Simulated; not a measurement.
# Ba2CaMoO6, BLYP: a self-consistent calculation at fixed positions

Program: an electronic-structure code (development build), plane waves with its own PAW datasets. The cell is a slab in vacuum. It was generated, and needn't be a real material.

## Input

Lengths are in Å, energies in eV and positions fractional. Keys for the starting density, mixing and convergence are left out.

```yaml
crystal:
  lattice:
    - [6.232317, 0.0, 0.0]
    - [3.256034, -5.112824, 0.0]
    - [0.0, 0.0, 16.181555]
  atoms:
    - { symbol: Ba, position: [0.293691, 0.28688, 0.044742] }
    - { symbol: Ba, position: [0.011817, 0.939126, 0.184942] }
    - { symbol: Ca, position: [0.256286, 0.25165, 0.261269] }
    - { symbol: Mo, position: [0.618726, 0.611149, 0.103556] }
    - { symbol: O, position: [0.777997, 0.329013, 0.053953] }
    - { symbol: O, position: [0.488018, 0.436745, 0.190825] }
    - { symbol: O, position: [0.520383, 0.877786, 0.184394] }
    - { symbol: O, position: [0.761865, 0.797894, 0.059035] }
    - { symbol: O, position: [0.32629, 0.721259, 0.037906] }
    - { symbol: O, position: [0.929888, 0.43592, 0.182141] }
kpoints:
  mp_grid: { grid: [4, 4, 1], shift: [0.0, 0.5, 0.0] }
magnetization:
  spin_polarized: false
scf:
  occupations: { method: fermi_dirac }
  lower_state_search: "off"
hamiltonian:
  pseudopotentials: { kind: paw }
  xc: blyp
basis:
  ecutwfc: 420
```

## Result

- Free energy: -22151.7619 eV per cell, -2215.1762 eV per atom (its zero depends on the PAW datasets)
- Energy extrapolated to zero smearing: -22151.7485 eV per cell
- Valence electrons: 80
- k-points at the start of the run: 8
- Spin: not polarised

Electrons near each atom are the smooth valence density's integral over a sphere (radii in Å: Ba 1.40, Ca 1.40, Mo 1.40, O 0.95). The spheres may overlap, only waves up to 11 Å⁻¹ are summed, and the values aren't ionic charges.

| Atom | Electrons |
|---|---|
| Ba 1 | 7.31 |
| Ba 2 | 7.34 |
| Ca 3 | 8.62 |
| Mo 4 | 14.14 |
| O 5 | 5.87 |
| O 6 | 5.57 |
| O 7 | 5.69 |
| O 8 | 5.63 |
| O 9 | 5.64 |
| O 10 | 5.67 |

Long-wave Fourier components of the smooth valence density, as its integral over the cell times exp(-iG·r), in electrons:

| h k l | d, Å | Re | Im |
|---|---|---|---|
| 0 0 1 | 16.182 | 47.4 | -51.4 |
| 0 0 2 | 8.091 | -2.34 | -44.8 |
| 0 0 3 | 5.394 | -10.7 | -12.5 |
| 1 1 0 | 5.386 | -4.52 | -13.4 |
| 1 0 0 | 5.257 | -10.9 | 1.77 |
| 0 1 0 | 5.113 | -12.2 | 1.02 |
| 1 1 1 | 5.111 | -7.16 | -4.93 |
| 1 1 -1 | 5.111 | 10.4 | -14.6 |
| 1 0 1 | 5.000 | -8.83 | 12.5 |
| 1 0 -1 | 5.000 | -8.32 | 1.17 |
| 0 1 1 | 4.875 | -11.6 | 13.1 |
| 0 1 -1 | 4.875 | -7.76 | 0.16 |
| 1 1 2 | 4.484 | -6.55 | -3.64 |
| 1 1 -2 | 4.484 | 17.5 | 1.10 |

This state isn't known to be the ground state.
